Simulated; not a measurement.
# Se2Cu3Cl2O6, PBE +U: a self-consistent calculation at fixed positions

Program: an electronic-structure code (development build), plane waves with its own PAW datasets. The cell is a slab in vacuum. It was generated, and needn't be a real material.

## Input

Lengths are in Å, energies in eV and positions fractional. Keys for the starting density, mixing and convergence are left out.

```yaml
crystal:
  lattice:
    - [5.467375, 0.0, 0.0]
    - [2.151979, 7.269041, 0.0]
    - [0.0, 0.0, 21.23345667]
  atoms:
    - { symbol: Se, position: [0.945792, 0.784292, 0.46458301], spin: 0.0 }
    - { symbol: Se, position: [0.355673, 0.381362, 0.55594318], spin: 0.0 }
    - { symbol: Cu, position: [0.115181, 0.065359, 0.50167283], spin: 1.0 }
    - { symbol: Cu, position: [0.709035, 0.955822, 0.59968835], spin: 1.0 }
    - { symbol: Cu, position: [0.638501, 0.164448, 0.40031165], spin: -1.0 }
    - { symbol: Cl, position: [0.544604, 0.739281, 0.5757629], spin: 0.0 }
    - { symbol: Cl, position: [0.807347, 0.416977, 0.43146268], spin: 0.0 }
    - { symbol: O, position: [0.170711, 0.919955, 0.43647611], spin: 0.0 }
    - { symbol: O, position: [0.41272, 0.201287, 0.481322], spin: 0.0 }
    - { symbol: O, position: [0.124965, 0.24279, 0.56533485], spin: 0.0 }
    - { symbol: O, position: [0.918475, 0.927299, 0.53208206], spin: 0.0 }
    - { symbol: O, position: [0.579511, 0.251317, 0.58488838], spin: 0.0 }
    - { symbol: O, position: [0.660132, 0.907766, 0.42117656], spin: 0.0 }
kpoints:
  mp_grid: { grid: [4, 3, 1], shift: [0.5, 0.5, 0.0] }
magnetization:
  spin_polarized: true
scf:
  occupations: { method: fermi_dirac, width: 0.0159 }
  lower_state_search: "off"
hamiltonian:
  pseudopotentials: { kind: paw }
  xc: pbe
  hubbard:
    projectors: all-electron-ortho-atomic
    sites: [{ species: Cu, l: d, u_eff: 2.89 }]
efield:
  axis: 3
  dipole_correction: true
basis:
  ecutwfc: 420
```

## Result

- Free energy: -36362.9330 eV per cell, -2797.1487 eV per atom (its zero depends on the PAW datasets)
- Energy extrapolated to zero smearing: -36362.9330 eV per cell
- Valence electrons: 139
- k-points at the start of the run: 6
- Spin: collinear
- Total spin moment of the cell: about -1.0 μB

Electrons near each atom are the smooth valence density's integral over a sphere (radii in Å: Se 1.40, Cu 1.40, Cl 1.28, O 0.95). The spheres may overlap, only waves up to 11 Å⁻¹ are summed, and the values aren't ionic charges. The spin moments are the program's own, from other spheres that don't overlap.

| Atom | Electrons | Spin moment, μB |
|---|---|---|
| Se 1 | 15.68 | 0.00 |
| Se 2 | 16.70 | 0.00 |
| Cu 3 | 19.50 | 0.15 |
| Cu 4 | 18.73 | -0.23 |
| Cu 5 | 18.26 | -0.33 |
| Cl 6 | 6.22 | -0.05 |
| Cl 7 | 6.14 | -0.04 |
| O 8 | 5.60 | -0.01 |
| O 9 | 5.46 | -0.20 |
| O 10 | 5.58 | -0.09 |
| O 11 | 5.79 | -0.06 |
| O 12 | 6.04 | 0.00 |
| O 13 | 5.56 | -0.05 |

Long-wave Fourier components of the smooth valence density, as its integral over the cell times exp(-iG·r), in electrons:

| h k l | d, Å | Re | Im |
|---|---|---|---|
| 0 0 1 | 21.233 | -125 | 3.16 |
| 0 0 2 | 10.617 | 89.0 | -5.28 |
| 0 1 0 | 7.269 | 46.1 | -18.6 |
| 0 0 3 | 7.078 | -42.6 | 5.69 |
| 0 1 1 | 6.877 | -43.7 | 15.4 |
| 0 1 -1 | 6.877 | -38.3 | 16.9 |
| 0 1 2 | 5.998 | 30.1 | -7.30 |
| 0 1 -2 | 5.998 | 25.5 | -11.8 |
| 0 0 4 | 5.308 | 0.51 | -4.36 |
| 1 0 0 | 5.242 | -2.80 | 17.4 |
| 1 0 1 | 5.090 | 2.72 | -15.3 |
| 1 0 -1 | 5.090 | -5.01 | -7.44 |
| 0 1 3 | 5.071 | -9.25 | -3.42 |
| 0 1 -3 | 5.071 | -14.4 | 6.27 |

This state isn't known to be the ground state.
